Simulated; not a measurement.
# Mn4Ge4Ho4, PBE: a self-consistent calculation at fixed positions

Program: an electronic-structure code (development build), plane waves with its own PAW datasets. The cell matches entry 1533953 of the Crystallography Open Database, at 0.979 times its volume per atom.

## Input

Lengths are in Å, energies in eV and positions fractional. Keys for the starting density, mixing and convergence are left out.

```yaml
crystal:
  lattice:
    - [6.956831, 0.0, 0.0]
    - [0.0, 4.062289, 0.0]
    - [0.0, 0.0, 8.047125]
  atoms:
    - { symbol: Mn, position: [0.134, 0.25, 0.069] }
    - { symbol: Mn, position: [0.366, 0.75, 0.569] }
    - { symbol: Mn, position: [0.634, 0.25, 0.431] }
    - { symbol: Mn, position: [0.866, 0.75, 0.931] }
    - { symbol: Ge, position: [0.262, 0.25, 0.381] }
    - { symbol: Ge, position: [0.238, 0.75, 0.881] }
    - { symbol: Ge, position: [0.762, 0.25, 0.119] }
    - { symbol: Ge, position: [0.738, 0.75, 0.619] }
    - { symbol: Ho, position: [0.033, 0.25, 0.681] }
    - { symbol: Ho, position: [0.467, 0.75, 0.181] }
    - { symbol: Ho, position: [0.533, 0.25, 0.819] }
    - { symbol: Ho, position: [0.967, 0.75, 0.319] }
kpoints:
  mp_grid: { grid: [3, 5, 3], shift: [0.0, 0.0, 0.0] }
magnetization:
  spin_polarized: false
scf:
  occupations: { method: fermi_dirac }
  lower_state_search: "off"
hamiltonian:
  pseudopotentials: { kind: paw }
  xc: pbe
basis:
  ecutwfc: 420
```

## Result

- Free energy: -78045.4829 eV per cell, -6503.7902 eV per atom (its zero depends on the PAW datasets)
- Energy extrapolated to zero smearing: -78043.9856 eV per cell
- Valence electrons: 200
- k-points at the start of the run: 12
- Spin: not polarised

Electrons near each atom are the smooth valence density's integral over a sphere (radii in Å: Mn 1.40, Ge 1.40, Ho 1.40). The spheres may overlap, only waves up to 11 Å⁻¹ are summed, and the values aren't ionic charges.

| Atom | Electrons |
|---|---|
| Mn 1 | 14.37 |
| Mn 2 | 14.37 |
| Mn 3 | 14.37 |
| Mn 4 | 14.37 |
| Ge 5 | 13.12 |
| Ge 6 | 13.12 |
| Ge 7 | 13.12 |
| Ge 8 | 13.12 |
| Ho 9 | 19.00 |
| Ho 10 | 19.00 |
| Ho 11 | 19.00 |
| Ho 12 | 19.00 |

Long-wave Fourier components of the smooth valence density, as its integral over the cell times exp(-iG·r), in electrons:

| h k l | d, Å | Re | Im |
|---|---|---|---|
| 1 0 1 | 5.263 | 5.30 | 0.00 |
| 1 0 -1 | 5.263 | 5.30 | 0.00 |
| 0 0 2 | 4.024 | -6.85 | 0.00 |
| 0 1 1 | 3.626 | 6.70 | 0.00 |
| 0 1 -1 | 3.626 | -6.70 | 0.00 |
| 1 0 2 | 3.483 | 6.67 | 0.00 |
| 1 0 -2 | 3.483 | -6.67 | 0.00 |
| 2 0 0 | 3.478 | 7.86 | 0.00 |
| 1 1 1 | 3.216 | 4.99 | 0.00 |
| 1 1 -1 | 3.216 | 4.99 | 0.00 |
| 1 -1 1 | 3.216 | -4.99 | 0.00 |
| 1 -1 -1 | 3.216 | -4.99 | 0.00 |
| 2 0 1 | 3.193 | 6.80 | 0.00 |
| 2 0 -1 | 3.193 | -6.80 | 0.00 |

This state isn't known to be the ground state.
